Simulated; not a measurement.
# Cs2Pd4F10, a composed functional: a self-consistent calculation at fixed positions

Program: an electronic-structure code (development build), plane waves with its own PAW datasets. The cell is disordered. It was generated, and needn't be a real material.

## Input

Lengths are in Å, energies in eV and positions fractional. Keys for the starting density, mixing and convergence are left out.

```yaml
crystal:
  lattice:
    - [6.613421, -1.546786, 1.802328]
    - [-0.497598, 6.359114, -0.141977]
    - [-1.420723, -0.86863, 7.055661]
  atoms:
    - { symbol: Cs, position: [0.831802, 0.520607, 0.354179] }
    - { symbol: Cs, position: [0.211681, 0.181426, 0.541885] }
    - { symbol: Pd, position: [0.582619, 0.994381, 0.838571] }
    - { symbol: Pd, position: [0.022662, 0.150554, 0.021022] }
    - { symbol: Pd, position: [0.461182, 0.794583, 0.318003] }
    - { symbol: Pd, position: [0.622478, 0.461763, 0.834673] }
    - { symbol: F, position: [0.688946, 0.059095, 0.143944] }
    - { symbol: F, position: [0.974376, 0.727614, 0.74219] }
    - { symbol: F, position: [0.253137, 0.575689, 0.086445] }
    - { symbol: F, position: [0.834619, 0.010802, 0.318129] }
    - { symbol: F, position: [0.365401, 0.176716, 0.008065] }
    - { symbol: F, position: [0.761395, 0.945617, 0.554291] }
    - { symbol: F, position: [0.219614, 0.675816, 0.562076] }
    - { symbol: F, position: [0.706866, 0.795141, 0.032322] }
    - { symbol: F, position: [0.44921, 0.660491, 0.653999] }
    - { symbol: F, position: [0.255827, 0.859964, 0.010005] }
kpoints:
  mp_grid: { grid: [3, 3, 3], shift: [0.5, 0.0, 0.5] }
magnetization:
  spin_polarized: false
scf:
  occupations: { method: cold, width: 0.1409 }
  lower_state_search: "off"
hamiltonian:
  pseudopotentials: { kind: paw }
  xc:
    exchange: { pbe: { weight: 1.0, kappa: 1.087, mu: 0.141 } }
    correlation: { pbe: { weight: 1.0, beta: 0.0413 } }
basis:
  ecutwfc: 420
```

## Result

- Free energy: -46928.2014 eV per cell, -2933.0126 eV per atom (its zero depends on the PAW datasets)
- Energy extrapolated to zero smearing: -46928.2118 eV per cell
- Valence electrons: 160
- k-points at the start of the run: 14
- Spin: not polarised

Electrons near each atom are the smooth valence density's integral over a sphere (radii in Å: Cs 1.40, Pd 1.40, F 0.96). The spheres may overlap, only waves up to 11 Å⁻¹ are summed, and the values aren't ionic charges.

| Atom | Electrons |
|---|---|
| Cs 1 | 6.68 |
| Cs 2 | 6.67 |
| Pd 3 | 16.75 |
| Pd 4 | 16.72 |
| Pd 5 | 16.73 |
| Pd 6 | 16.72 |
| F 7 | 6.61 |
| F 8 | 6.51 |
| F 9 | 6.50 |
| F 10 | 6.57 |
| F 11 | 6.54 |
| F 12 | 6.55 |
| F 13 | 6.52 |
| F 14 | 6.59 |
| F 15 | 6.55 |
| F 16 | 6.49 |

Long-wave Fourier components of the smooth valence density, as its integral over the cell times exp(-iG·r), in electrons:

| h k l | d, Å | Re | Im |
|---|---|---|---|
| 0 0 1 | 7.180 | 25.8 | 7.40 |
| 1 0 0 | 6.696 | -23.9 | 11.5 |
| 0 1 0 | 6.056 | 24.9 | 20.3 |
| 1 -1 0 | 5.327 | -1.78 | 29.9 |
| 1 0 1 | 5.043 | -7.87 | -6.86 |
| 0 1 -1 | 4.886 | 9.55 | -8.49 |
| 1 0 -1 | 4.763 | 3.60 | 11.6 |
| 1 -1 1 | 4.588 | 29.3 | 1.40 |
| 0 1 1 | 4.410 | 14.2 | -29.6 |
| 1 -1 -1 | 4.023 | -17.8 | -9.87 |
| 1 1 0 | 3.956 | 4.27 | -7.26 |
| 0 0 2 | 3.590 | 9.60 | 7.39 |
| 1 1 -1 | 3.516 | 8.08 | -5.52 |
| 1 1 1 | 3.416 | -10.1 | -4.15 |

This state isn't known to be the ground state.
